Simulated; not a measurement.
# SrO2, HSE06: a self-consistent calculation at fixed positions

Program: an electronic-structure code (development build), plane waves with its own PAW datasets. The cell is strained, with displaced atoms. It was generated, and needn't be a real material.

## Input

Lengths are in Å, energies in eV and positions fractional. Keys for the starting density, mixing and convergence are left out.

```yaml
crystal:
  lattice:
    - [-0.019126, 3.535734, 0.000831]
    - [3.519565, -0.019126, 0.01206]
    - [1.739094, 1.757537, -3.229852]
  atoms:
    - { symbol: Sr, position: [0.013468, 0.995655, 0.003942] }
    - { symbol: O, position: [0.41935, 0.401463, 0.183993] }
    - { symbol: O, position: [0.596975, 0.588013, 0.785604] }
kpoints:
  mp_grid: { grid: [4, 4, 3], shift: [0, 0, 0] }
magnetization:
  spin_polarized: false
scf:
  occupations: { method: cold, width: 0.0149 }
hamiltonian:
  pseudopotentials: { kind: paw }
  xc: hse06
basis:
  ecutwfc: 420
```

## Result

The hybrid ran on the mesh above. Its free energy and density were then corrected to a 6×6×6 mesh, by adding the change that a PBE run showed between the two meshes.

- Free energy: -4681.2684 eV per cell, -1560.4228 eV per atom (its zero depends on the PAW datasets)
- Valence electrons: 22
- k-points at the start of the run: 26
- Spin: not polarised

Electrons near each atom are the smooth valence density's integral over a sphere (radii in Å: Sr 1.40, O 0.95). The spheres may overlap, only waves up to 11 Å⁻¹ are summed, and the values aren't ionic charges.

| Atom | Electrons |
|---|---|
| Sr 1 | 8.11 |
| O 2 | 6.06 |
| O 3 | 6.06 |

Long-wave Fourier components of the smooth valence density, as the integral over the cell of the density times exp(-iG·r), in electrons:

| h k l | d, Å | Re | Im |
|---|---|---|---|
| 0 0 1 | 3.236 | 7.68 | 0.12 |
| 1 0 0 | 3.103 | -2.82 | -0.02 |
| 1 0 1 | 3.102 | -2.10 | -0.84 |
| 0 1 0 | 3.101 | -2.67 | -0.12 |
| 0 1 1 | 3.083 | -2.19 | -0.90 |
| 1 -1 0 | 2.508 | 11.3 | -1.05 |
| 1 1 1 | 2.481 | 11.1 | 0.29 |
| 1 -1 1 | 1.987 | 3.85 | -0.29 |
| 1 -1 -1 | 1.978 | 4.13 | -0.54 |
| 1 1 0 | 1.974 | 4.59 | -0.17 |
| 1 1 2 | 1.964 | 3.27 | -0.04 |
| 0 1 -1 | 1.845 | 3.60 | -0.02 |
| 1 0 -1 | 1.842 | 3.40 | -0.35 |
| 1 0 2 | 1.841 | 4.19 | 0.10 |

This state isn't known to be the ground state.
